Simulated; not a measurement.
# EuMn2O4, LDA +U: a self-consistent calculation at fixed positions

Program: an electronic-structure code (development build), plane waves with its own PAW datasets. The cell is a known structure type with other elements put in, at an estimated volume. It was generated, and needn't be a real material.

## Input

Lengths are in Å, energies in eV and positions fractional. Keys for the starting density, mixing and convergence are left out.

```yaml
crystal:
  lattice:
    - [3.66994282, 0.0, 0.0]
    - [-1.8349709, 3.17826665, 0.0]
    - [0.0, -2.11884105, 8.98837245]
  symmetry: { detect: false, time_reversal: true }
  atoms:
    - { symbol: Eu, position: [0.0, 0.0, 0.0] }
    - { symbol: Mn, position: [0.21518, 0.43036, 0.64554] }
    - { symbol: Mn, position: [0.78482, 0.56964, 0.35446] }
    - { symbol: O, position: [0.1281, 0.2562, 0.3843] }
    - { symbol: O, position: [0.8719, 0.7438, 0.6157] }
    - { symbol: O, position: [0.2926, 0.5852, 0.8778] }
    - { symbol: O, position: [0.7074, 0.4148, 0.1222] }
kpoints:
  mp_grid: { grid: [6, 6, 2], shift: [0.0, 0.0, 0.0] }
magnetization:
  spin_polarized: false
scf:
  occupations: { method: fermi_dirac }
hamiltonian:
  pseudopotentials: { kind: paw }
  xc: lda
  hubbard:
    projectors: all-electron-ortho-atomic
    sites:
      - { species: Eu, l: f, u_eff: 6.96 }
      - { species: Mn, l: d, u_eff: 5.39 }
basis:
  ecutwfc: 420
```

## Result

- Free energy: -18451.9385 eV per cell, -2635.9912 eV per atom (its zero depends on the PAW datasets)
- Energy extrapolated to zero smearing: -18451.8810 eV per cell
- Valence electrons: 71
- k-points at the start of the run: 40
- Spin: not polarised

Electrons near each atom are the smooth valence density's integral over a sphere (radii in Å: Eu 1.40, Mn 1.40, O 0.95). The spheres may overlap, only waves up to 11 Å⁻¹ are summed, and the values aren't ionic charges.

| Atom | Electrons |
|---|---|
| Eu 1 | 14.65 |
| Mn 2 | 14.12 |
| Mn 3 | 14.12 |
| O 4 | 5.54 |
| O 5 | 5.54 |
| O 6 | 5.62 |
| O 7 | 5.62 |

Eigenvalues of the Hubbard occupation matrices (for one spin):

- Eu 1 4f: 0.00 0.02 0.02 0.04 1.00 1.00 1.00
- Mn 2 3d: 0.11 0.18 0.38 0.99 1.00
- Mn 3 3d: 0.11 0.18 0.38 0.99 1.00

Long-wave Fourier components of the smooth valence density, as its integral over the cell times exp(-iG·r), in electrons:

| h k l | d, Å | Re | Im |
|---|---|---|---|
| 0 0 1 | 8.988 | -2.03 | 0.00 |
| 0 0 2 | 4.494 | 7.99 | 0.00 |
| 0 1 -1 | 3.156 | 18.5 | 0.00 |
| 1 0 0 | 3.156 | 18.5 | 0.00 |
| 1 -1 0 | 3.156 | 18.5 | 0.00 |
| 0 1 0 | 3.094 | -17.5 | 0.00 |
| 1 0 -1 | 3.094 | -17.5 | 0.00 |
| 1 -1 1 | 3.094 | -17.5 | 0.00 |
| 0 0 3 | 2.996 | 27.3 | 0.00 |
| 0 1 -2 | 2.875 | 17.5 | 0.00 |
| 1 0 1 | 2.875 | 17.5 | 0.00 |
| 1 -1 -1 | 2.875 | 17.5 | 0.00 |
| 0 1 1 | 2.738 | 12.3 | 0.00 |
| 1 0 -2 | 2.738 | 12.4 | 0.00 |

This state isn't known to be the ground state.
